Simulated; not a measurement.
# Al2AgTe4, HSE06: a self-consistent calculation at fixed positions

Program: an electronic-structure code (development build), plane waves with its own PAW datasets. The cell is a crystal's, with a point defect. It was generated, and needn't be a real material.

## Input

Lengths are in Å, energies in eV and positions fractional. Keys for the starting density, mixing and convergence are left out.

```yaml
crystal:
  lattice:
    - [0.314899, 6.140236, 0.117404]
    - [6.242604, 0.314899, 0.072291]
    - [3.205128, 3.108, -6.220496]
  atoms:
    - { symbol: Al, position: [0.500857, 0.505492, 0.993575] }
    - { symbol: Ag, position: [0.017859, 0.004333, 0.004061] }
    - { symbol: Al, position: [0.750587, 0.255247, 0.494779] }
    - { symbol: Te, position: [0.375998, 0.371422, 0.737412] }
    - { symbol: Te, position: [0.608298, 0.112371, 0.262342] }
    - { symbol: Te, position: [0.872937, 0.869158, 0.761509] }
    - { symbol: Te, position: [0.122329, 0.622918, 0.248128] }
kpoints:
  mp_grid: { grid: [2, 2, 2], shift: [0, 0, 0] }
magnetization:
  spin_polarized: false
scf:
  occupations: { method: fermi_dirac, width: 0.118 }
hamiltonian:
  pseudopotentials: { kind: paw }
  xc: hse06
basis:
  ecutwfc: 420
```

## Result

The hybrid ran on the mesh above. Its free energy and density were then corrected to a 3×3×3 mesh, by adding the change that a PBE run showed between the two meshes.

- Free energy: -36608.9075 eV per cell, -5229.8439 eV per atom (its zero depends on the PAW datasets)
- Valence electrons: 89
- k-points at the start of the run: 8
- Spin: not polarised

Electrons near each atom are the smooth valence density's integral over a sphere (radii in Å: Al 1.40, Ag 1.40, Te 1.40). The spheres may overlap, only waves up to 11 Å⁻¹ are summed, and the values aren't ionic charges.

| Atom | Electrons |
|---|---|
| Al 1 | 1.88 |
| Ag 2 | 18.18 |
| Al 3 | 1.93 |
| Te 4 | 14.13 |
| Te 5 | 14.13 |
| Te 6 | 14.09 |
| Te 7 | 14.17 |

Long-wave Fourier components of the smooth valence density, as its integral over the cell times exp(-iG·r), in electrons:

| h k l | d, Å | Re | Im |
|---|---|---|---|
| 0 0 1 | 6.311 | 16.1 | -0.48 |
| 0 1 0 | 5.623 | 15.4 | -1.33 |
| 1 0 0 | 5.582 | 13.8 | -0.87 |
| 0 1 1 | 5.533 | 15.9 | 2.36 |
| 1 0 1 | 5.425 | 16.0 | -2.73 |
| 1 1 1 | 4.597 | 15.4 | -1.66 |
| 1 -1 0 | 4.155 | 15.0 | -2.27 |
| 1 1 0 | 3.793 | 13.2 | 42.5 |
| 1 1 2 | 3.643 | 17.4 | -46.0 |
| 1 0 -1 | 3.526 | 16.0 | -1.74 |
| 0 1 -1 | 3.518 | 13.3 | 3.01 |
| 1 -1 -1 | 3.488 | 15.8 | -43.0 |
| 1 -1 1 | 3.453 | 16.1 | 40.5 |
| 0 1 2 | 3.452 | 11.8 | 1.19 |

This state isn't known to be the ground state.
